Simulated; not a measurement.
# Ru4Se3K, PBE with spin-orbit coupling: a self-consistent calculation at fixed positions

Program: an electronic-structure code (development build), plane waves with its own PAW datasets. The cell is a known structure type with other elements put in, at an estimated volume. It was generated, and needn't be a real material.

## Input

Lengths are in Å, energies in eV and positions fractional. Keys for the starting density, mixing and convergence are left out.

```yaml
crystal:
  lattice:
    - [3.985108, 0.0, 0.0]
    - [0.0, 3.985108, 0.0]
    - [0.0, 0.0, 9.63851]
  atoms:
    - { symbol: Ru, position: [0.0, 0.5, 0.16146], spin: 2, spin_axis: [0.0, 0.0, 1.0] }
    - { symbol: Ru, position: [0.5, 0.0, 0.16146], spin: 2, spin_axis: [0.0, 0.0, 1.0] }
    - { symbol: Ru, position: [0.0, 0.5, 0.83854], spin: 2, spin_axis: [0.0, 0.0, 1.0] }
    - { symbol: Ru, position: [0.5, 0.0, 0.83854], spin: 2, spin_axis: [0.0, 0.0, 1.0] }
    - { symbol: Se, position: [0.5, 0.5, 0.0] }
    - { symbol: Se, position: [0.0, 0.0, 0.30109] }
    - { symbol: Se, position: [0.0, 0.0, 0.69891] }
    - { symbol: K, position: [0.5, 0.5, 0.5] }
kpoints:
  mp_grid: { grid: [5, 5, 2], shift: [0.0, 0.0, 0.0] }
magnetization:
  noncollinear: true
  spin_orbit: true
scf:
  occupations: { method: fermi_dirac }
hamiltonian:
  pseudopotentials: { kind: paw_fr }
  xc: pbe
basis:
  ecutwfc: 420
```

## Result

- Free energy: -41467.2920 eV per cell, -5183.4115 eV per atom (its zero depends on the PAW datasets)
- Energy extrapolated to zero smearing: -41467.1710 eV per cell
- Valence electrons: 121
- k-points at the start of the run: 12
- Spin: spinor wavefunctions, with every site's spin moment under 0.01 μB

Electrons near each atom are the smooth valence density's integral over a sphere (radii in Å: Ru 1.40, Se 1.40, K 1.40). The spheres may overlap, only waves up to 11 Å⁻¹ are summed, and the values aren't ionic charges.

| Atom | Electrons |
|---|---|
| Ru 1 | 15.35 |
| Ru 2 | 15.35 |
| Ru 3 | 15.35 |
| Ru 4 | 15.35 |
| Se 5 | 15.54 |
| Se 6 | 15.47 |
| Se 7 | 15.47 |
| K 8 | 7.84 |

Long-wave Fourier components of the smooth valence density, as its integral over the cell times exp(-iG·r), in electrons:

| h k l | d, Å | Re | Im |
|---|---|---|---|
| 0 0 1 | 9.639 | 29.3 | 0.00 |
| 0 0 2 | 4.819 | -24.5 | 0.00 |
| 0 1 0 | 3.985 | 6.45 | 0.00 |
| 1 0 0 | 3.985 | 6.45 | 0.00 |
| 0 1 1 | 3.683 | -13.9 | 0.00 |
| 0 1 -1 | 3.683 | -13.9 | 0.00 |
| 1 0 1 | 3.683 | -13.9 | 0.00 |
| 1 0 -1 | 3.683 | -13.9 | 0.00 |
| 0 0 3 | 3.213 | -16.2 | 0.00 |
| 0 1 2 | 3.071 | -33.6 | 0.00 |
| 0 1 -2 | 3.071 | -33.6 | 0.00 |
| 1 0 2 | 3.071 | -33.6 | 0.00 |
| 1 0 -2 | 3.071 | -33.6 | 0.00 |
| 1 1 0 | 2.818 | -0.46 | 0.00 |

This state isn't known to be the ground state.
